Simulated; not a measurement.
# ITmO4Bi2, PBE: a self-consistent calculation at fixed positions

Program: an electronic-structure code (development build), plane waves with its own PAW datasets. The cell is strained, with displaced atoms. It was generated, and needn't be a real material.

## Input

Lengths are in Å, energies in eV and positions fractional. Keys for the starting density, mixing and convergence are left out.

```yaml
crystal:
  lattice:
    - [3.561744, 0.099118, -0.047717]
    - [0.099118, 3.863912, 0.001527]
    - [-0.117401, 0.003758, 9.860472]
  atoms:
    - { symbol: I, position: [0.963887, 0.015249, 0.519525] }
    - { symbol: Tm, position: [0.998618, 0.023846, 0.995108] }
    - { symbol: O, position: [0.461507, 0.023046, 0.883044] }
    - { symbol: O, position: [0.015491, 0.483221, 0.846245] }
    - { symbol: O, position: [0.47382, 0.995885, 0.153431] }
    - { symbol: O, position: [0.03702, 0.503927, 0.141979] }
    - { symbol: Bi, position: [0.526546, 0.523662, 0.743861] }
    - { symbol: Bi, position: [0.463667, 0.533116, 0.259487] }
kpoints:
  mp_grid: { grid: [5, 5, 2], shift: [0.5, 0.5, 0.0] }
magnetization:
  spin_polarized: false
scf:
  occupations: { method: fermi_dirac }
  lower_state_search: "off"
hamiltonian:
  pseudopotentials: { kind: paw }
  xc: pbe
basis:
  ecutwfc: 420
```

## Result

- Free energy: -47488.2820 eV per cell, -5936.0353 eV per atom (its zero depends on the PAW datasets)
- Energy extrapolated to zero smearing: -47488.0593 eV per cell
- Valence electrons: 94
- k-points at the start of the run: 26
- Spin: not polarised

Electrons near each atom are the smooth valence density's integral over a sphere (radii in Å: I 1.40, Tm 1.40, O 0.95, Bi 1.40). The spheres may overlap, only waves up to 11 Å⁻¹ are summed, and the values aren't ionic charges.

| Atom | Electrons |
|---|---|
| I 1 | 15.15 |
| Tm 2 | 21.17 |
| O 3 | 5.77 |
| O 4 | 5.82 |
| O 5 | 5.73 |
| O 6 | 5.81 |
| Bi 7 | 12.95 |
| Bi 8 | 13.13 |

Long-wave Fourier components of the smooth valence density, as its integral over the cell times exp(-iG·r), in electrons:

| h k l | d, Å | Re | Im |
|---|---|---|---|
| 0 0 1 | 9.858 | 19.3 | 2.01 |
| 0 0 2 | 4.929 | 5.77 | -1.63 |
| 0 1 0 | 3.860 | 10.6 | -1.38 |
| 0 1 1 | 3.596 | 9.01 | -1.47 |
| 0 1 -1 | 3.592 | 5.33 | -3.16 |
| 1 0 0 | 3.557 | 10.5 | -1.39 |
| 1 0 -1 | 3.373 | 10.5 | -7.39 |
| 1 0 1 | 3.319 | 2.47 | -1.72 |
| 0 0 3 | 3.286 | -7.48 | 7.07 |
| 0 1 2 | 3.042 | 43.7 | -7.50 |
| 0 1 -2 | 3.036 | 41.4 | -4.60 |
| 1 0 -2 | 2.920 | 37.7 | 5.28 |
| 1 0 2 | 2.850 | 38.1 | 1.18 |
| 1 1 0 | 2.688 | 20.6 | -3.08 |

This state isn't known to be the ground state.
